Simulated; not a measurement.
# Ge5Pd6Mn, a composed functional: a self-consistent calculation at fixed positions

Program: an electronic-structure code (development build), plane waves with its own PAW datasets. The system is an isolated atom, molecule or cluster in a periodic box.

## Input

Lengths are in Å, energies in eV and positions fractional. Keys for the starting density, mixing and convergence are left out.

```yaml
crystal:
  lattice:
    - [13.724343, 0.0, 0.0]
    - [0.0, 14.21425, 0.0]
    - [0.0, 0.0, 13.974102]
  atoms:
    - { symbol: Ge, position: [0.415780439, 0.638824704, 0.616476577] }
    - { symbol: Pd, position: [0.396564471, 0.478407986, 0.678980433] }
    - { symbol: Ge, position: [0.349762431, 0.554904102, 0.383414175] }
    - { symbol: Pd, position: [0.32686157, 0.402882813, 0.4550413] }
    - { symbol: Ge, position: [0.67313843, 0.534620852, 0.578048635] }
    - { symbol: Pd, position: [0.595872654, 0.396357078, 0.655142776] }
    - { symbol: Pd, position: [0.579905274, 0.684404018, 0.546085378] }
    - { symbol: Mn, position: [0.494874157, 0.505897245, 0.500673664] }
    - { symbol: Ge, position: [0.602907882, 0.454070661, 0.345084752] }
    - { symbol: Pd, position: [0.519399408, 0.315595982, 0.42358819] }
    - { symbol: Pd, position: [0.514862764, 0.596841797, 0.321019567] }
    - { symbol: Ge, position: [0.440358223, 0.348601043, 0.575350093] }
kpoints:
  mp_grid: { grid: [1, 1, 1], shift: [0.0, 0.0, 0.0] }
magnetization:
  spin_polarized: false
scf:
  occupations: { method: gaussian, width: 0.0956 }
  lower_state_search: "off"
hamiltonian:
  pseudopotentials: { kind: paw }
  xc: { exchange: r2scan, correlation: pbe }
basis:
  ecutwfc: 500
```

## Result

- Free energy: -67311.9907 eV per cell, -5609.3326 eV per atom (its zero depends on the PAW datasets)
- Energy extrapolated to zero smearing: -67311.9537 eV per cell
- Valence electrons: 193
- k-points at the start of the run: 1
- Spin: not polarised

Electrons near each atom are the smooth valence density's integral over a sphere (radii in Å: Ge 1.40, Pd 1.40, Mn 1.40). The spheres may overlap, only waves up to 11 Å⁻¹ are summed, and the values aren't ionic charges.

| Atom | Electrons |
|---|---|
| Ge 1 | 12.67 |
| Pd 2 | 17.22 |
| Ge 3 | 12.75 |
| Pd 4 | 17.25 |
| Ge 5 | 12.66 |
| Pd 6 | 17.17 |
| Pd 7 | 17.17 |
| Mn 8 | 14.29 |
| Ge 9 | 12.73 |
| Pd 10 | 17.19 |
| Pd 11 | 17.23 |
| Ge 12 | 13.15 |

Long-wave Fourier components of the smooth valence density, as its integral over the cell times exp(-iG·r), in electrons:

| h k l | d, Å | Re | Im |
|---|---|---|---|
| 0 1 0 | 14.214 | -145 | -9.54 |
| 0 0 1 | 13.974 | -142 | 8.04 |
| 1 0 0 | 13.724 | -152 | -7.19 |
| 0 1 1 | 9.965 | 105 | 3.50 |
| 0 1 -1 | 9.965 | 102 | 14.0 |
| 1 1 0 | 9.873 | 105 | 15.1 |
| 1 -1 0 | 9.873 | 117 | 1.12 |
| 1 0 1 | 9.792 | 108 | 0.93 |
| 1 0 -1 | 9.792 | 112 | 11.4 |
| 1 1 1 | 8.064 | -69.4 | -10.3 |
| 1 1 -1 | 8.064 | -67.9 | -16.7 |
| 1 -1 1 | 8.064 | -83.2 | 3.59 |
| 1 -1 -1 | 8.064 | -91.3 | -3.36 |
| 0 2 0 | 7.107 | 49.4 | 12.2 |

This state isn't known to be the ground state.
